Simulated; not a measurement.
# Li4O8Ga4, r2SCAN: a self-consistent calculation at fixed positions

Program: an electronic-structure code (development build), plane waves with its own PAW datasets. The cell is strained, with displaced atoms. It was generated, and needn't be a real material.

## Input

Lengths are in Å, energies in eV and positions fractional. Keys for the starting density, mixing and convergence are left out.

```yaml
crystal:
  lattice:
    - [5.535023, -0.00963, 0.011848]
    - [-0.011365, 6.366786, 0.084281]
    - [0.010992, 0.066252, 5.134314]
  atoms:
    - { symbol: Li, position: [0.428192, 0.11727, 0.505842] }
    - { symbol: Li, position: [0.582006, 0.849205, 0.021837] }
    - { symbol: Li, position: [0.079011, 0.65201, 0.025366] }
    - { symbol: Li, position: [0.911698, 0.367137, 0.509339] }
    - { symbol: O, position: [0.063762, 0.103742, 0.375988] }
    - { symbol: O, position: [0.941441, 0.898761, 0.876701] }
    - { symbol: O, position: [0.442728, 0.616801, 0.873402] }
    - { symbol: O, position: [0.581351, 0.371298, 0.35726] }
    - { symbol: Ga, position: [0.071193, 0.140873, 0.978257] }
    - { symbol: Ga, position: [0.893349, 0.867507, 0.479944] }
    - { symbol: Ga, position: [0.422831, 0.626653, 0.498166] }
    - { symbol: Ga, position: [0.592689, 0.369705, 0.010308] }
    - { symbol: O, position: [0.417407, 0.135561, 0.884528] }
    - { symbol: O, position: [0.592974, 0.864471, 0.398592] }
    - { symbol: O, position: [0.087801, 0.641321, 0.40646] }
    - { symbol: O, position: [0.894358, 0.355616, 0.881797] }
kpoints:
  mp_grid: { grid: [3, 3, 4], shift: [0.0, 0.5, 0.5] }
magnetization:
  spin_polarized: false
scf:
  occupations: { method: fermi_dirac }
  lower_state_search: "off"
hamiltonian:
  pseudopotentials: { kind: paw }
  xc: r2scan
basis:
  ecutwfc: 500
```

## Result

- Free energy: -20543.2350 eV per cell, -1283.9522 eV per atom (its zero depends on the PAW datasets)
- Energy extrapolated to zero smearing: -20543.2350 eV per cell
- Valence electrons: 112
- k-points at the start of the run: 18
- Spin: not polarised

Electrons near each atom are the smooth valence density's integral over a sphere (radii in Å: Li 1.40, O 0.95, Ga 1.40). The spheres may overlap, only waves up to 11 Å⁻¹ are summed, and the values aren't ionic charges.

| Atom | Electrons |
|---|---|
| Li 1 | 3.54 |
| Li 2 | 3.56 |
| Li 3 | 3.36 |
| Li 4 | 3.57 |
| O 5 | 5.73 |
| O 6 | 5.77 |
| O 7 | 5.75 |
| O 8 | 5.77 |
| Ga 9 | 13.22 |
| Ga 10 | 13.40 |
| Ga 11 | 12.78 |
| Ga 12 | 13.44 |
| O 13 | 5.71 |
| O 14 | 5.87 |
| O 15 | 5.76 |
| O 16 | 5.86 |

Long-wave Fourier components of the smooth valence density, as the integral over the cell of the density times exp(-iG·r), in electrons:

| h k l | d, Å | Re | Im |
|---|---|---|---|
| 0 1 0 | 6.365 | 0.76 | -0.55 |
| 1 0 0 | 5.535 | -0.53 | 4.71 |
| 0 0 1 | 5.133 | -0.43 | -0.45 |
| 1 -1 0 | 4.184 | 21.2 | 1.20 |
| 1 1 0 | 4.169 | 22.9 | -0.97 |
| 0 1 1 | 4.048 | 1.79 | -26.1 |
| 0 1 -1 | 3.946 | -2.92 | -26.9 |
| 1 0 1 | 3.772 | 2.55 | 0.70 |
| 1 0 -1 | 3.756 | -1.23 | -0.97 |
| 1 1 1 | 3.269 | 6.67 | -12.7 |
| 1 -1 -1 | 3.265 | 1.52 | -11.1 |
| 1 -1 1 | 3.221 | -1.97 | -11.6 |
| 1 1 -1 | 3.204 | -0.18 | -11.7 |
| 0 2 0 | 3.183 | -5.20 | 0.12 |

This state isn't known to be the ground state.
